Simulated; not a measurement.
# PrCuGa3, r2SCAN: a self-consistent calculation at fixed positions

Program: an electronic-structure code (development build), plane waves with its own PAW datasets. The cell is strained, with displaced atoms. It was generated, and needn't be a real material.

## Input

Lengths are in Å, energies in eV and positions fractional. Keys for the starting density, mixing and convergence are left out.

```yaml
crystal:
  lattice:
    - [0.003312, 4.290666, -0.019949]
    - [4.30672, 0.003312, 0.002944]
    - [2.151347, 2.171845, -5.342471]
  atoms:
    - { symbol: Pr, position: [0.152942, 0.15467, 0.699499] }
    - { symbol: Cu, position: [0.526171, 0.523337, 0.970546] }
    - { symbol: Ga, position: [0.895568, 0.397927, 0.206068] }
    - { symbol: Ga, position: [0.40174, 0.902417, 0.198019] }
    - { symbol: Ga, position: [0.754657, 0.752632, 0.504596] }
kpoints:
  mp_grid: { grid: [5, 5, 4], shift: [0.5, 0.0, 0.5] }
magnetization:
  spin_polarized: false
scf:
  occupations: { method: fermi_dirac }
  lower_state_search: standard
hamiltonian:
  pseudopotentials: { kind: paw }
  xc: r2scan
basis:
  ecutwfc: 500
```

## Result

- Free energy: -24952.0737 eV per cell, -4990.4147 eV per atom (its zero depends on the PAW datasets)
- Energy extrapolated to zero smearing: -24951.8931 eV per cell
- Valence electrons: 71
- k-points at the start of the run: 50
- Spin: not polarised

Electrons near each atom are the smooth valence density's integral over a sphere (radii in Å: Pr 1.40, Cu 1.40, Ga 1.40). The spheres may overlap, only waves up to 11 Å⁻¹ are summed, and the values aren't ionic charges.

| Atom | Electrons |
|---|---|
| Pr 1 | 10.32 |
| Cu 2 | 18.72 |
| Ga 3 | 12.08 |
| Ga 4 | 12.08 |
| Ga 5 | 12.16 |

Long-wave Fourier components of the smooth valence density, as its integral over the cell times exp(-iG·r), in electrons:

| h k l | d, Å | Re | Im |
|---|---|---|---|
| 0 0 1 | 5.334 | 9.43 | -9.07 |
| 0 1 0 | 3.995 | -11.4 | 6.18 |
| 1 0 1 | 3.994 | -12.3 | -4.67 |
| 0 1 1 | 3.992 | -11.9 | -4.72 |
| 1 0 0 | 3.968 | -11.6 | 7.09 |
| 1 1 1 | 3.042 | 10.9 | -2.69 |
| 1 -1 0 | 3.037 | 11.0 | -0.49 |
| 1 0 2 | 2.750 | -18.0 | 7.52 |
| 0 1 -1 | 2.744 | -17.1 | -5.23 |
| 0 1 2 | 2.740 | -16.9 | 6.93 |
| 1 0 -1 | 2.725 | -18.4 | -5.49 |
| 0 0 2 | 2.667 | 3.70 | -7.84 |
| 1 1 2 | 2.649 | -0.92 | 22.2 |
| 1 -1 1 | 2.648 | -1.60 | 23.0 |

This state isn't known to be the ground state.
